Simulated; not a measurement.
# BaSnAg2Se4, r2SCAN: a self-consistent calculation at fixed positions

Program: an electronic-structure code (development build), plane waves with its own PAW datasets. The cell is strained, with displaced atoms. It was generated, and needn't be a real material.

## Input

Lengths are in Å, energies in eV and positions fractional. Keys for the starting density, mixing and convergence are left out.

```yaml
crystal:
  lattice:
    - [-3.629148, 3.91781, 4.392149]
    - [3.548751, -3.774057, 4.194234]
    - [3.52513, 3.675365, -4.262847]
  atoms:
    - { symbol: Ba, position: [0.992384, 0.032587, 0.970534] }
    - { symbol: Sn, position: [0.474988, 0.473782, 0.943381] }
    - { symbol: Ag, position: [0.68259, 0.143972, 0.485055] }
    - { symbol: Ag, position: [0.290114, 0.848352, 0.563681] }
    - { symbol: Se, position: [0.539745, 0.500632, 0.42839] }
    - { symbol: Se, position: [0.107961, 0.088124, 0.545982] }
    - { symbol: Se, position: [0.4925, 0.878942, 0.990803] }
    - { symbol: Se, position: [0.87022, 0.473856, 0.96621] }
kpoints:
  mp_grid: { grid: [3, 4, 4], shift: [0.5, 0.5, 0.5] }
magnetization:
  spin_polarized: false
scf:
  occupations: { method: fermi_dirac }
  lower_state_search: "off"
hamiltonian:
  pseudopotentials: { kind: paw }
  xc: r2scan
basis:
  ecutwfc: 500
```

## Result

- Free energy: -49128.7815 eV per cell, -6141.0977 eV per atom (its zero depends on the PAW datasets)
- Energy extrapolated to zero smearing: -49128.7711 eV per cell
- Valence electrons: 126
- k-points at the start of the run: 24
- Spin: not polarised

Electrons near each atom are the smooth valence density's integral over a sphere (radii in Å: Ba 1.40, Sn 1.40, Ag 1.40, Se 1.40). The spheres may overlap, only waves up to 11 Å⁻¹ are summed, and the values aren't ionic charges.

| Atom | Electrons |
|---|---|
| Ba 1 | 7.31 |
| Sn 2 | 12.14 |
| Ag 3 | 18.04 |
| Ag 4 | 18.20 |
| Se 5 | 14.89 |
| Se 6 | 15.28 |
| Se 7 | 15.14 |
| Se 8 | 15.04 |

Long-wave Fourier components of the smooth valence density, as the integral over the cell of the density times exp(-iG·r), in electrons:

| h k l | d, Å | Re | Im |
|---|---|---|---|
| 1 0 0 | 5.781 | -22.8 | 1.92 |
| 0 1 -1 | 5.593 | -21.8 | 4.59 |
| 1 0 -1 | 5.507 | -6.19 | 6.39 |
| 0 1 0 | 5.409 | 9.33 | -2.72 |
| 1 -1 0 | 5.245 | -7.87 | -4.84 |
| 0 0 1 | 5.104 | -12.9 | 11.5 |
| 1 1 -1 | 4.291 | -43.1 | -7.06 |
| 1 -1 1 | 3.794 | 0.71 | 3.26 |
| 1 -1 -1 | 3.535 | -4.29 | 11.2 |
| 2 0 -1 | 3.382 | 37.5 | 39.1 |
| 1 1 0 | 3.299 | 27.6 | -28.1 |
| 1 1 -2 | 3.270 | 28.2 | -26.6 |
| 0 2 -1 | 3.263 | 19.6 | 26.6 |
| 2 -1 0 | 3.188 | 1.68 | -21.2 |

This state isn't known to be the ground state.
